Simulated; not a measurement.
# As2B2O8, PBE: a self-consistent calculation at fixed positions

Program: an electronic-structure code (development build), plane waves with its own PAW datasets. The cell is disordered. It was generated, and needn't be a real material.

## Input

Lengths are in Å, energies in eV and positions fractional. Keys for the starting density, mixing and convergence are left out.

```yaml
crystal:
  lattice:
    - [5.577582, -1.127872, -0.482644]
    - [-0.221663, 5.01816, -1.510737]
    - [-0.042121, 0.435938, 5.35509]
  atoms:
    - { symbol: As, position: [0.864762, 0.062128, 0.194556] }
    - { symbol: As, position: [0.036273, 0.790948, 0.653215] }
    - { symbol: B, position: [0.026008, 0.607022, 0.143968] }
    - { symbol: B, position: [0.550194, 0.710826, 0.5455] }
    - { symbol: O, position: [0.301811, 0.33883, 0.269987] }
    - { symbol: O, position: [0.435093, 0.307445, 0.646425] }
    - { symbol: O, position: [0.747612, 0.150007, 0.70148] }
    - { symbol: O, position: [0.36343, 0.694253, 0.95785] }
    - { symbol: O, position: [0.127884, 0.296462, 0.839812] }
    - { symbol: O, position: [0.356734, 0.955569, 0.326489] }
    - { symbol: O, position: [0.620567, 0.527731, 0.145242] }
    - { symbol: O, position: [0.460403, 0.113824, 0.979453] }
kpoints:
  mp_grid: { grid: [3, 4, 4], shift: [0.5, 0.5, 0.0] }
magnetization:
  spin_polarized: false
scf:
  occupations: { method: fermi_dirac }
  lower_state_search: "off"
hamiltonian:
  pseudopotentials: { kind: paw }
  xc: pbe
basis:
  ecutwfc: 420
```

## Result

- Free energy: -14523.3149 eV per cell, -1210.2762 eV per atom (its zero depends on the PAW datasets)
- Energy extrapolated to zero smearing: -14523.1492 eV per cell
- Valence electrons: 84
- k-points at the start of the run: 24
- Spin: not polarised

Electrons near each atom are the smooth valence density's integral over a sphere (radii in Å: As 1.40, B 1.15, O 0.95). The spheres may overlap, only waves up to 11 Å⁻¹ are summed, and the values aren't ionic charges.

| Atom | Electrons |
|---|---|
| As 1 | 13.24 |
| As 2 | 13.34 |
| B 3 | 1.92 |
| B 4 | 1.84 |
| O 5 | 5.21 |
| O 6 | 5.14 |
| O 7 | 5.21 |
| O 8 | 5.20 |
| O 9 | 5.21 |
| O 10 | 5.22 |
| O 11 | 5.22 |
| O 12 | 5.17 |

Long-wave Fourier components of the smooth valence density, as its integral over the cell times exp(-iG·r), in electrons:

| h k l | d, Å | Re | Im |
|---|---|---|---|
| 1 0 0 | 5.519 | 1.89 | -4.64 |
| 0 0 1 | 5.188 | 5.02 | -0.86 |
| 0 1 0 | 4.986 | 11.5 | -4.42 |
| 1 -1 0 | 4.226 | 5.09 | -0.68 |
| 1 0 -1 | 4.118 | -10.6 | -4.06 |
| 0 1 -1 | 4.117 | 2.50 | -1.44 |
| 1 0 1 | 3.514 | -0.03 | 6.27 |
| 1 -1 1 | 3.415 | 8.75 | 4.92 |
| 1 1 0 | 3.331 | 10.9 | 14.8 |
| 0 1 1 | 3.232 | -5.53 | -8.66 |
| 1 1 -1 | 3.196 | 9.15 | -5.44 |
| 1 -1 -1 | 3.155 | -10.6 | 16.5 |
| 2 0 0 | 2.759 | 6.23 | 11.2 |
| 2 -1 0 | 2.698 | -5.58 | 4.12 |

This state isn't known to be the ground state.
